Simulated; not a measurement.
# SmCuGa3, PBE +U: a self-consistent calculation at fixed positions

Program: an electronic-structure code (development build), plane waves with its own PAW datasets. The cell is strained, with displaced atoms. It was generated, and needn't be a real material.

## Input

Lengths are in Å, energies in eV and positions fractional. Keys for the starting density, mixing and convergence are left out.

```yaml
crystal:
  lattice:
    - [0.007067, 4.07751, -0.077425]
    - [4.330178, 0.007067, 0.037032]
    - [2.121455, 2.140905, -5.316563]
  atoms:
    - { symbol: Sm, position: [0.144872, 0.142984, 0.700698] }
    - { symbol: Cu, position: [0.516222, 0.502946, 0.951613] }
    - { symbol: Ga, position: [0.904558, 0.431022, 0.174457] }
    - { symbol: Ga, position: [0.400601, 0.883772, 0.205578] }
    - { symbol: Ga, position: [0.75846, 0.747016, 0.515016] }
kpoints:
  mp_grid: { grid: [5, 5, 4], shift: [0.0, 0.5, 0.0] }
magnetization:
  spin_polarized: true
scf:
  occupations: { method: fermi_dirac }
hamiltonian:
  pseudopotentials: { kind: paw }
  xc: pbe
  hubbard:
    projectors: all-electron-ortho-atomic
    sites: [{ species: Cu, l: d, u_eff: 3.15 }]
basis:
  ecutwfc: 420
```

## Result

- Free energy: -26220.5258 eV per cell, -5244.1052 eV per atom (its zero depends on the PAW datasets)
- Energy extrapolated to zero smearing: -26220.3921 eV per cell
- Valence electrons: 74
- k-points at the start of the run: 51
- Spin: collinear
- Total spin moment of the cell: about 5.7 μB

Electrons near each atom are the smooth valence density's integral over a sphere (radii in Å: Sm 1.40, Cu 1.40, Ga 1.40). The spheres may overlap, only waves up to 11 Å⁻¹ are summed, and the values aren't ionic charges. The spin moments are the program's own, from other spheres that don't overlap.

| Atom | Electrons | Spin moment, μB |
|---|---|---|
| Sm 1 | 13.73 | 5.55 |
| Cu 2 | 18.87 | 0.00 |
| Ga 3 | 12.11 | -0.01 |
| Ga 4 | 12.14 | -0.01 |
| Ga 5 | 12.21 | -0.01 |

Eigenvalues of the Hubbard occupation matrices (spin up; spin down):

- Cu 2 3d: 0.97 0.97 0.97 0.97 0.98; 0.97 0.97 0.97 0.98 0.98

Long-wave Fourier components of the smooth valence density, as its integral over the cell times exp(-iG·r), in electrons:

| h k l | d, Å | Re | Im |
|---|---|---|---|
| 0 0 1 | 5.293 | 9.65 | -2.60 |
| 0 1 0 | 4.032 | -11.3 | 4.71 |
| 0 1 1 | 3.983 | -9.71 | -5.01 |
| 1 0 1 | 3.852 | -10.3 | -3.09 |
| 1 0 0 | 3.756 | -8.74 | 3.26 |
| 1 1 1 | 2.973 | 13.7 | 2.11 |
| 1 -1 0 | 2.962 | 14.1 | -2.50 |
| 0 1 -1 | 2.759 | -23.9 | -7.86 |
| 1 0 2 | 2.719 | -14.6 | 3.23 |
| 0 1 2 | 2.712 | -18.4 | 3.07 |
| 0 0 2 | 2.647 | 1.28 | -9.49 |
| 1 -1 1 | 2.629 | -3.68 | 26.6 |
| 1 0 -1 | 2.619 | -17.5 | -5.16 |
| 1 1 2 | 2.610 | -5.10 | 30.7 |

This state isn't known to be the ground state. An open f shell has many self-consistent states, and a run often ends in a higher one.
